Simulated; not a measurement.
# Tm2As2, PBE +U: a self-consistent calculation at fixed positions

Program: an electronic-structure code (development build), plane waves with its own PAW datasets. The cell is a known structure type with other elements put in, at an estimated volume. It was generated, and needn't be a real material.

## Input

Lengths are in Å, energies in eV and positions fractional. Keys for the starting density, mixing and convergence are left out.

```yaml
crystal:
  lattice:
    - [5.66134133, 2.83067067, 2.83067067]
    - [2.83067067, 5.66134133, 2.83067067]
    - [2.83067067, 2.83067067, 5.66134133]
  atoms:
    - { symbol: Tm, position: [0.0, 0.0, 0.0], spin: 2.0 }
    - { symbol: Tm, position: [0.5, 0.5, 0.5], spin: 2.0 }
    - { symbol: As, position: [0.25, 0.25, 0.25] }
    - { symbol: As, position: [0.75, 0.75, 0.75] }
kpoints:
  mp_grid: { grid: [5, 5, 5], shift: [0.5, 0.5, 0.5] }
magnetization:
  spin_polarized: true
scf:
  occupations: { method: gaussian, width: 0.0104 }
hamiltonian:
  pseudopotentials: { kind: paw }
  xc: pbe
  hubbard:
    projectors: all-electron-ortho-atomic
    sites: [{ species: Tm, l: f, u_eff: 3.18 }]
basis:
  ecutwfc: 420
```

## Result

- Free energy: -35539.1955 eV per cell, -8884.7989 eV per atom (its zero depends on the PAW datasets)
- Energy extrapolated to zero smearing: -35539.1950 eV per cell
- Valence electrons: 76
- k-points at the start of the run: 63 (the crystal's symmetry wasn't imposed)
- Spin: collinear
- Total spin moment of the cell: about 3.5 μB

Electrons near each atom are the smooth valence density's integral over a sphere (radii in Å: Tm 1.40, As 1.40). The spheres may overlap, only waves up to 11 Å⁻¹ are summed, and the values aren't ionic charges. The spin moments are the program's own, from other spheres that don't overlap.

| Atom | Electrons | Spin moment, μB |
|---|---|---|
| Tm 1 | 20.75 | 1.75 |
| Tm 2 | 20.75 | 1.75 |
| As 3 | 14.29 | 0.00 |
| As 4 | 14.29 | 0.00 |

Long-wave Fourier components of the smooth valence density, as its integral over the cell times exp(-iG·r), in electrons:

| h k l | d, Å | Re | Im |
|---|---|---|---|
| 2 2 2 | 3.269 | 11.4 | 0.00 |
| 0 1 1 | 3.269 | 11.4 | 0.00 |
| 1 0 1 | 3.269 | 11.4 | 0.00 |
| 1 1 0 | 3.269 | 11.4 | 0.00 |
| 2 1 1 | 2.831 | 49.6 | 0.00 |
| 1 1 2 | 2.831 | 49.6 | 0.00 |
| 1 2 1 | 2.831 | 49.6 | 0.00 |
| 3 3 2 | 2.002 | 37.3 | 0.00 |
| 2 3 3 | 2.002 | 37.3 | 0.00 |
| 3 2 3 | 2.002 | 37.3 | 0.00 |
| 0 1 -1 | 2.002 | 37.3 | 0.00 |
| 1 0 -1 | 2.002 | 37.3 | 0.00 |
| 1 -1 0 | 2.002 | 37.3 | 0.00 |
| 4 3 3 | 1.707 | 7.48 | 0.00 |

This state isn't known to be the ground state. An open f shell has many self-consistent states, and a run often ends in a higher one.
